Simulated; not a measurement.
# Si2TbRh2, a composed functional: a self-consistent calculation at fixed positions

Program: an electronic-structure code (development build), plane waves with its own PAW datasets. The cell is a slab in vacuum. It was generated, and needn't be a real material.

## Input

Lengths are in Å, energies in eV and positions fractional. Keys for the starting density, mixing and convergence are left out.

```yaml
crystal:
  lattice:
    - [5.579992, 0.0, 0.0]
    - [1.366263, -3.748803, 0.0]
    - [0.0, 0.0, 19.74333977]
  atoms:
    - { symbol: Si, position: [0.523724, 0.159003, 0.56947507] }
    - { symbol: Si, position: [0.81505, 0.495611, 0.43052493] }
    - { symbol: Tb, position: [0.156044, 0.912709, 0.51154152] }
    - { symbol: Rh, position: [0.568226, 0.205772, 0.45832971] }
    - { symbol: Rh, position: [0.72011, 0.658303, 0.55193331] }
kpoints:
  mp_grid: { grid: [4, 5, 1], shift: [0.0, 0.0, 0.0] }
magnetization:
  spin_polarized: false
scf:
  occupations: { method: fermi_dirac }
  lower_state_search: "off"
hamiltonian:
  pseudopotentials: { kind: paw }
  xc: { exchange: { b88: 0.16, rpw86: 0.84 }, correlation: vwn5 }
efield:
  axis: 3
  dipole_correction: true
  amplitude: -0.181
basis:
  ecutwfc: 420
```

## Result

- Free energy: -24381.9300 eV per cell, -4876.3860 eV per atom (its zero depends on the PAW datasets)
- Energy extrapolated to zero smearing: -24381.7753 eV per cell
- Valence electrons: 61
- k-points at the start of the run: 11
- Spin: not polarised

Electrons near each atom are the smooth valence density's integral over a sphere (radii in Å: Si 1.40, Tb 1.40, Rh 1.40). The spheres may overlap, only waves up to 11 Å⁻¹ are summed, and the values aren't ionic charges.

| Atom | Electrons |
|---|---|
| Si 1 | 4.46 |
| Si 2 | 3.52 |
| Tb 3 | 16.88 |
| Rh 4 | 16.55 |
| Rh 5 | 16.66 |

Long-wave Fourier components of the smooth valence density, as its integral over the cell times exp(-iG·r), in electrons:

| h k l | d, Å | Re | Im |
|---|---|---|---|
| 0 0 1 | 19.743 | -57.8 | 2.42 |
| 0 0 2 | 9.872 | 49.1 | -4.36 |
| 0 0 3 | 6.581 | -37.2 | 5.51 |
| 1 0 0 | 5.243 | -8.82 | 10.1 |
| 1 0 1 | 5.067 | 6.76 | -7.23 |
| 1 0 -1 | 5.067 | 9.21 | -10.4 |
| 0 0 4 | 4.936 | 24.7 | -5.81 |
| 1 0 2 | 4.630 | -3.48 | 1.87 |
| 1 0 -2 | 4.630 | -7.94 | 8.57 |
| 1 0 3 | 4.101 | -0.30 | 5.03 |
| 1 0 -3 | 4.101 | 5.31 | -5.53 |
| 0 0 5 | 3.949 | -13.6 | 5.38 |
| 0 1 0 | 3.749 | 7.30 | 3.91 |
| 1 1 0 | 3.709 | 3.56 | -1.88 |

This state isn't known to be the ground state.
